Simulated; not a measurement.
# Na2Tb2S4, r2SCAN: a self-consistent calculation at fixed positions

Program: an electronic-structure code (development build), plane waves with its own PAW datasets. The cell is a known structure type with other elements put in, at an estimated volume. It was generated, and needn't be a real material.

## Input

Lengths are in Å, energies in eV and positions fractional. Keys for the starting density, mixing and convergence are left out.

```yaml
crystal:
  lattice:
    - [3.96290051, 0.0, 0.0]
    - [-1.98145075, 3.43197318, 0.0]
    - [-3.9629015, 2.28798278, 14.10200126]
  atoms:
    - { symbol: Na, position: [0.0, 0.0, 0.0], spin: 0.0 }
    - { symbol: Na, position: [0.0, 0.0, 0.5], spin: 0.0 }
    - { symbol: Tb, position: [0.5, 0.5, 0.25], spin: 6.0 }
    - { symbol: Tb, position: [0.5, 0.5, 0.75], spin: -6.0 }
    - { symbol: S, position: [0.2401, 0.7599, 0.36015], spin: 0.0 }
    - { symbol: S, position: [0.2401, 0.7599, 0.86015], spin: 0.0 }
    - { symbol: S, position: [0.7599, 0.2401, 0.13985], spin: 0.0 }
    - { symbol: S, position: [0.7599, 0.2401, 0.63985], spin: 0.0 }
kpoints:
  mp_grid: { grid: [5, 5, 2], shift: [0.5, 0.5, 0.0] }
magnetization:
  spin_polarized: true
scf:
  occupations: { method: fermi_dirac }
hamiltonian:
  pseudopotentials: { kind: paw }
  xc: r2scan
basis:
  ecutwfc: 500
```

## Result

- Free energy: -26531.2525 eV per cell, -3316.4066 eV per atom (its zero depends on the PAW datasets)
- Energy extrapolated to zero smearing: -26531.2499 eV per cell
- Valence electrons: 80
- k-points at the start of the run: 18
- Spin: collinear
- Total spin moment of the cell: about 0.0 μB

Electrons near each atom are the smooth valence density's integral over a sphere (radii in Å: Na 1.40, Tb 1.40, S 1.32). The spheres may overlap, only waves up to 11 Å⁻¹ are summed, and the values aren't ionic charges. The spin moments are the program's own, from other spheres that don't overlap.

| Atom | Electrons | Spin moment, μB |
|---|---|---|
| Na 1 | 8.19 | 0.00 |
| Na 2 | 8.19 | 0.00 |
| Tb 3 | 16.65 | 5.94 |
| Tb 4 | 16.65 | -5.94 |
| S 5 | 5.41 | -0.01 |
| S 6 | 5.41 | 0.01 |
| S 7 | 5.41 | -0.01 |
| S 8 | 5.41 | 0.01 |

Long-wave Fourier components of the smooth valence density, as its integral over the cell times exp(-iG·r), in electrons:

| h k l | d, Å | Re | Im |
|---|---|---|---|
| 0 0 2 | 7.051 | -21.1 | 0.00 |
| 0 0 4 | 3.526 | 27.0 | 0.00 |
| 1 -1 -2 | 3.388 | -10.2 | 0.00 |
| 0 1 0 | 3.388 | -10.2 | 0.00 |
| 1 0 0 | 3.388 | -10.2 | 0.00 |
| 1 0 -2 | 3.264 | 25.9 | 0.00 |
| 1 -1 0 | 3.264 | 25.9 | 0.00 |
| 0 1 2 | 3.264 | 25.9 | 0.00 |
| 1 -1 -4 | 2.879 | 45.0 | 0.00 |
| 0 1 -2 | 2.879 | 45.0 | 0.00 |
| 1 0 2 | 2.879 | 45.0 | 0.00 |
| 1 0 -4 | 2.665 | -5.53 | 0.00 |
| 1 -1 2 | 2.665 | -5.54 | 0.00 |
| 0 1 4 | 2.665 | -5.53 | 0.00 |

This state isn't known to be the ground state. An open f shell has many self-consistent states, and a run often ends in a higher one.
